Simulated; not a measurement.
# Ir4Sr2B4, PBE: a self-consistent calculation at fixed positions

Program: an electronic-structure code (development build), plane waves with its own PAW datasets. The cell is a known structure type with other elements put in, then strained and with its atoms displaced. It was generated, and needn't be a real material.

## Input

Lengths are in Å, energies in eV and positions fractional. Keys for the starting density, mixing and convergence are left out.

```yaml
crystal:
  lattice:
    - [0.02691, 4.633232, 3.025908]
    - [-0.003789, -4.608846, 2.987637]
    - [5.223686, 0.005235, -2.986172]
  atoms:
    - { symbol: Ir, position: [0.364055, 0.396889, 0.745418] }
    - { symbol: Ir, position: [0.657936, 0.650926, 0.285385] }
    - { symbol: Ir, position: [0.388808, 0.913876, 0.768723] }
    - { symbol: Ir, position: [0.117964, 0.642757, 0.245526] }
    - { symbol: Sr, position: [0.996283, 0.993342, 0.014687] }
    - { symbol: Sr, position: [0.740329, 0.248009, 0.49854] }
    - { symbol: B, position: [0.33645, 0.66707, 0.01584] }
    - { symbol: B, position: [0.66153, 0.313741, 0.991237] }
    - { symbol: B, position: [0.426379, 0.600419, 0.534308] }
    - { symbol: B, position: [0.07751, 0.908152, 0.512035] }
kpoints:
  mp_grid: { grid: [4, 4, 4], shift: [0.0, 0.5, 0.5] }
magnetization:
  spin_polarized: false
scf:
  occupations: { method: fermi_dirac, width: 0.0315 }
  lower_state_search: "off"
hamiltonian:
  pseudopotentials: { kind: paw }
  xc: pbe
basis:
  ecutwfc: 420
```

## Result

- Free energy: -55457.6473 eV per cell, -5545.7647 eV per atom (its zero depends on the PAW datasets)
- Energy extrapolated to zero smearing: -55457.6425 eV per cell
- Valence electrons: 100
- k-points at the start of the run: 32
- Spin: not polarised

Electrons near each atom are the smooth valence density's integral over a sphere (radii in Å: Ir 1.40, Sr 1.40, B 1.15). The spheres may overlap, only waves up to 11 Å⁻¹ are summed, and the values aren't ionic charges.

| Atom | Electrons |
|---|---|
| Ir 1 | 16.60 |
| Ir 2 | 16.49 |
| Ir 3 | 16.74 |
| Ir 4 | 16.53 |
| Sr 5 | 8.19 |
| Sr 6 | 8.19 |
| B 7 | 3.33 |
| B 8 | 3.39 |
| B 9 | 3.41 |
| B 10 | 3.65 |

Long-wave Fourier components of the smooth valence density, as its integral over the cell times exp(-iG·r), in electrons:

| h k l | d, Å | Re | Im |
|---|---|---|---|
| 0 0 1 | 5.235 | -1.46 | 0.05 |
| 1 -1 0 | 4.621 | -0.20 | -2.34 |
| 1 0 0 | 4.573 | -12.2 | -11.4 |
| 1 0 -1 | 4.537 | -14.6 | 14.3 |
| 0 1 0 | 4.533 | -10.2 | 15.8 |
| 0 1 -1 | 4.523 | -14.2 | -12.2 |
| 1 -1 1 | 3.476 | 0.05 | -0.05 |
| 1 -1 -1 | 3.453 | 5.68 | 0.08 |
| 1 1 -1 | 3.007 | 0.07 | 0.99 |
| 1 0 1 | 2.886 | 18.7 | -21.7 |
| 0 1 1 | 2.870 | 21.2 | 13.6 |
| 0 1 -2 | 2.862 | 17.4 | -16.1 |
| 1 0 -2 | 2.859 | 17.3 | 20.0 |
| 2 -1 0 | 2.667 | -3.63 | 5.11 |

This state isn't known to be the ground state.
